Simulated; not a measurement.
# Pb2Tl4Zr2S8, PBE: a self-consistent calculation at fixed positions

Program: an electronic-structure code (development build), plane waves with its own PAW datasets. The cell is a known structure type with other elements put in, at an estimated volume. It was generated, and needn't be a real material.

## Input

Lengths are in Å, energies in eV and positions fractional. Keys for the starting density, mixing and convergence are left out.

```yaml
crystal:
  lattice:
    - [0.0, 8.285346, 0.0]
    - [7.778147, -4.142673, 0.0]
    - [2.235584, 0.0, -6.487452]
  atoms:
    - { symbol: Pb, position: [0.6229, 0.0, 0.75] }
    - { symbol: Pb, position: [0.3771, 0.0, 0.25] }
    - { symbol: Tl, position: [0.62243, 0.49646, 0.77034] }
    - { symbol: Tl, position: [0.12597, 0.50354, 0.72966] }
    - { symbol: Tl, position: [0.37757, 0.50354, 0.22966] }
    - { symbol: Tl, position: [0.87403, 0.49646, 0.27034] }
    - { symbol: Zr, position: [0.1238, 0.0, 0.75] }
    - { symbol: Zr, position: [0.8762, 0.0, 0.25] }
    - { symbol: S, position: [0.20439, 0.19976, 0.99685] }
    - { symbol: S, position: [0.00463, 0.80024, 0.50315] }
    - { symbol: S, position: [0.79561, 0.80024, 0.00315] }
    - { symbol: S, position: [0.99537, 0.19976, 0.49685] }
    - { symbol: S, position: [0.45327, 0.21782, 0.5321] }
    - { symbol: S, position: [0.23545, 0.78218, 0.9679] }
    - { symbol: S, position: [0.54673, 0.78218, 0.4679] }
    - { symbol: S, position: [0.76455, 0.21782, 0.0321] }
kpoints:
  mp_grid: { grid: [3, 3, 3], shift: [0.0, 0.5, 0.5] }
magnetization:
  spin_polarized: false
scf:
  occupations: { method: fermi_dirac, width: 0.0285 }
  lower_state_search: "off"
hamiltonian:
  pseudopotentials: { kind: paw }
  xc: pbe
basis:
  ecutwfc: 420
```

## Result

- Free energy: -85187.8978 eV per cell, -5324.2436 eV per atom (its zero depends on the PAW datasets)
- Energy extrapolated to zero smearing: -85187.8978 eV per cell
- Valence electrons: 152
- k-points at the start of the run: 10
- Spin: not polarised

Electrons near each atom are the smooth valence density's integral over a sphere (radii in Å: Pb 1.40, Tl 1.40, Zr 1.40, S 1.32). The spheres may overlap, only waves up to 11 Å⁻¹ are summed, and the values aren't ionic charges.

| Atom | Electrons |
|---|---|
| Pb 1 | 11.85 |
| Pb 2 | 11.85 |
| Tl 3 | 11.15 |
| Tl 4 | 11.15 |
| Tl 5 | 11.15 |
| Tl 6 | 11.15 |
| Zr 7 | 9.83 |
| Zr 8 | 9.83 |
| S 9 | 5.31 |
| S 10 | 5.31 |
| S 11 | 5.31 |
| S 12 | 5.31 |
| S 13 | 5.27 |
| S 14 | 5.27 |
| S 15 | 5.27 |
| S 16 | 5.27 |

Long-wave Fourier components of the smooth valence density, as its integral over the cell times exp(-iG·r), in electrons:

| h k l | d, Å | Re | Im |
|---|---|---|---|
| 0 1 0 | 7.354 | 10.3 | 0.00 |
| 1 0 0 | 7.219 | 1.14 | 0.00 |
| 1 -1 0 | 7.219 | 1.14 | 0.00 |
| 1 0 1 | 5.262 | -0.45 | 0.00 |
| 1 -1 -1 | 5.262 | 0.45 | 0.00 |
| 1 0 -1 | 4.482 | -0.90 | 0.00 |
| 1 -1 1 | 4.482 | 0.90 | 0.00 |
| 1 1 0 | 4.219 | -1.60 | 0.00 |
| 1 -2 0 | 4.219 | -1.60 | 0.00 |
| 2 -1 0 | 4.143 | -1.61 | 0.00 |
| 1 1 1 | 4.101 | 0.88 | 0.00 |
| 1 -2 -1 | 4.101 | -0.88 | 0.00 |
| 0 2 0 | 3.677 | 40.7 | 0.00 |
| 2 0 0 | 3.609 | 1.01 | 0.00 |

This state isn't known to be the ground state.
